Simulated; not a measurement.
# Rh2Bi2, HSE06: a self-consistent calculation at fixed positions

Program: an electronic-structure code (development build), plane waves with its own PAW datasets. The cell is strained, with displaced atoms. It was generated, and needn't be a real material.

## Input

Lengths are in Å, energies in eV and positions fractional. Keys for the starting density, mixing and convergence are left out.

```yaml
crystal:
  lattice:
    - [3.906484, -0.099261, 0.058758]
    - [-2.039205, 3.507596, 0.028928]
    - [0.081277, 0.093129, 5.581337]
  atoms:
    - { symbol: Rh, position: [0.015044, 0.993383, 0.982097] }
    - { symbol: Rh, position: [0.963661, 0.017231, 0.537585] }
    - { symbol: Bi, position: [0.301213, 0.61567, 0.276967] }
    - { symbol: Bi, position: [0.66568, 0.326868, 0.746037] }
kpoints:
  mp_grid: { grid: [4, 3, 2], shift: [0, 0, 0] }
magnetization:
  spin_polarized: false
scf:
  occupations: { method: cold, width: 0.2927 }
hamiltonian:
  pseudopotentials: { kind: paw }
  xc: hse06
basis:
  ecutwfc: 420
```

## Result

The hybrid ran on the mesh above. Its free energy and density were then corrected to a 5×5×3 mesh, by adding the change that a PBE run showed between the two meshes.

- Free energy: -37609.8867 eV per cell, -9402.4717 eV per atom (its zero depends on the PAW datasets)
- Valence electrons: 64
- k-points at the start of the run: 14
- Spin: not polarised

Electrons near each atom are the smooth valence density's integral over a sphere (radii in Å: Rh 1.40, Bi 1.40). The spheres may overlap, only waves up to 11 Å⁻¹ are summed, and the values aren't ionic charges.

| Atom | Electrons |
|---|---|
| Rh 1 | 16.64 |
| Rh 2 | 16.90 |
| Bi 3 | 13.02 |
| Bi 4 | 13.26 |

Long-wave Fourier components of the smooth valence density, as its integral over the cell times exp(-iG·r), in electrons:

| h k l | d, Å | Re | Im |
|---|---|---|---|
| 0 0 1 | 5.577 | -2.00 | 5.31 |
| 1 -1 0 | 3.474 | 14.9 | 3.01 |
| 0 1 0 | 3.453 | 12.9 | -2.82 |
| 1 0 0 | 3.325 | 15.8 | 0.78 |
| 0 1 1 | 2.983 | 13.6 | 6.74 |
| 1 -1 1 | 2.962 | 14.3 | -3.48 |
| 1 -1 -1 | 2.935 | -11.5 | -8.37 |
| 1 0 1 | 2.912 | -13.2 | -0.17 |
| 0 1 -1 | 2.891 | -10.5 | -4.79 |
| 1 0 -1 | 2.803 | 14.4 | -4.28 |
| 0 0 2 | 2.788 | 4.82 | -0.28 |
| 0 1 2 | 2.207 | 18.6 | -2.05 |
| 1 -1 2 | 2.185 | 18.0 | -0.91 |
| 1 0 2 | 2.183 | 20.9 | -1.11 |

This state isn't known to be the ground state.
